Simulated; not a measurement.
# Cd4Pr4, PBE: a self-consistent calculation at fixed positions

Program: an electronic-structure code (development build), plane waves with its own PAW datasets. The cell is strained, with displaced atoms. It was generated, and needn't be a real material.

## Input

Lengths are in Å, energies in eV and positions fractional. Keys for the starting density, mixing and convergence are left out.

```yaml
crystal:
  lattice:
    - [7.506374, 3.713981, -0.055891]
    - [-0.033972, 7.495905, -0.029428]
    - [-0.021298, -0.015222, 3.894201]
  atoms:
    - { symbol: Cd, position: [0.985829, 0.995147, 0.956672] }
    - { symbol: Cd, position: [0.958806, 0.496802, 0.977507] }
    - { symbol: Cd, position: [0.516574, 0.255729, 0.004489] }
    - { symbol: Cd, position: [0.498945, 0.759292, 0.980785] }
    - { symbol: Pr, position: [0.254552, 0.147764, 0.497864] }
    - { symbol: Pr, position: [0.235924, 0.635848, 0.471387] }
    - { symbol: Pr, position: [0.770085, 0.370394, 0.498875] }
    - { symbol: Pr, position: [0.772864, 0.893435, 0.426598] }
kpoints:
  mp_grid: { grid: [3, 3, 5], shift: [0.0, 0.0, 0.5] }
magnetization:
  spin_polarized: false
scf:
  occupations: { method: fermi_dirac }
  lower_state_search: "off"
hamiltonian:
  pseudopotentials: { kind: paw }
  xc: pbe
basis:
  ecutwfc: 420
```

## Result

- Free energy: -60754.9643 eV per cell, -7594.3705 eV per atom (its zero depends on the PAW datasets)
- Energy extrapolated to zero smearing: -60753.9833 eV per cell
- Valence electrons: 132
- k-points at the start of the run: 23
- Spin: not polarised

Electrons near each atom are the smooth valence density's integral over a sphere (radii in Å: Cd 1.40, Pr 1.40). The spheres may overlap, only waves up to 11 Å⁻¹ are summed, and the values aren't ionic charges.

| Atom | Electrons |
|---|---|
| Cd 1 | 18.92 |
| Cd 2 | 18.91 |
| Cd 3 | 18.84 |
| Cd 4 | 18.77 |
| Pr 5 | 10.40 |
| Pr 6 | 10.41 |
| Pr 7 | 10.49 |
| Pr 8 | 10.49 |

Long-wave Fourier components of the smooth valence density, as its integral over the cell times exp(-iG·r), in electrons:

| h k l | d, Å | Re | Im |
|---|---|---|---|
| 1 0 0 | 7.523 | 3.09 | 8.12 |
| 0 1 0 | 6.734 | 0.83 | -1.48 |
| 1 1 0 | 6.685 | 2.28 | -0.46 |
| 1 -1 0 | 4.186 | -2.60 | -2.35 |
| 2 1 0 | 4.151 | -0.05 | -1.46 |
| 0 0 1 | 3.894 | 32.2 | 2.94 |
| 2 0 0 | 3.761 | 30.3 | 10.4 |
| 1 2 0 | 3.748 | 31.9 | 8.28 |
| 1 0 -1 | 3.474 | -4.08 | 3.03 |
| 1 0 1 | 3.443 | -2.26 | 11.1 |
| 1 1 -1 | 3.382 | -4.52 | -5.65 |
| 0 1 -1 | 3.374 | -0.21 | 1.09 |
| 0 1 1 | 3.368 | 0.46 | 1.95 |
| 0 2 0 | 3.367 | -1.51 | 4.40 |

This state isn't known to be the ground state.
